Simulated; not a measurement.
# InNSc3, PBE: a self-consistent calculation at fixed positions

Program: an electronic-structure code (development build), plane waves with its own PAW datasets. The cell is strained, with displaced atoms. It was generated, and needn't be a real material.

## Input

Lengths are in Å, energies in eV and positions fractional. Keys for the starting density, mixing and convergence are left out.

```yaml
crystal:
  lattice:
    - [4.391066, -0.003741, -0.00031]
    - [-0.003741, 4.377275, -0.002554]
    - [-0.00031, -0.002554, 4.378163]
  atoms:
    - { symbol: In, position: [0.048791, 0.011382, 0.012273] }
    - { symbol: "N", position: [0.555138, 0.518304, 0.486787] }
    - { symbol: Sc, position: [0.502959, 0.439057, 0.947288] }
    - { symbol: Sc, position: [0.033076, 0.534515, 0.455598] }
    - { symbol: Sc, position: [0.460769, 0.048142, 0.50344] }
kpoints:
  mp_grid: { grid: [4, 4, 4], shift: [0.0, 0.5, 0.5] }
magnetization:
  spin_polarized: false
scf:
  occupations: { method: fermi_dirac }
  lower_state_search: "off"
hamiltonian:
  pseudopotentials: { kind: paw }
  xc: pbe
basis:
  ecutwfc: 420
```

## Result

- Free energy: -12393.0347 eV per cell, -2478.6069 eV per atom (its zero depends on the PAW datasets)
- Energy extrapolated to zero smearing: -12392.9846 eV per cell
- Valence electrons: 51
- k-points at the start of the run: 32
- Spin: not polarised

Electrons near each atom are the smooth valence density's integral over a sphere (radii in Å: In 1.40, N 1.02, Sc 1.40). The spheres may overlap, only waves up to 11 Å⁻¹ are summed, and the values aren't ionic charges.

| Atom | Electrons |
|---|---|
| In 1 | 11.79 |
| N 2 | 4.97 |
| Sc 3 | 9.92 |
| Sc 4 | 9.84 |
| Sc 5 | 9.93 |

Long-wave Fourier components of the smooth valence density, as its integral over the cell times exp(-iG·r), in electrons:

| h k l | d, Å | Re | Im |
|---|---|---|---|
| 1 0 0 | 4.391 | -2.70 | -5.15 |
| 0 0 1 | 4.378 | -2.69 | -0.52 |
| 0 1 0 | 4.377 | -2.13 | -4.01 |
| 1 -1 0 | 3.103 | 5.04 | -8.67 |
| 1 0 -1 | 3.101 | 5.25 | 3.74 |
| 1 0 1 | 3.100 | 4.34 | -4.90 |
| 1 1 0 | 3.097 | 4.03 | 0.90 |
| 0 1 -1 | 3.097 | 4.24 | -2.23 |
| 0 1 1 | 3.094 | 6.69 | -3.05 |
| 1 -1 1 | 2.532 | 18.4 | 2.41 |
| 1 -1 -1 | 2.531 | 17.2 | -2.22 |
| 1 1 -1 | 2.530 | 18.4 | -3.87 |
| 1 1 1 | 2.527 | 17.8 | 0.57 |
| 2 0 0 | 2.196 | 19.2 | -4.50 |

This state isn't known to be the ground state.
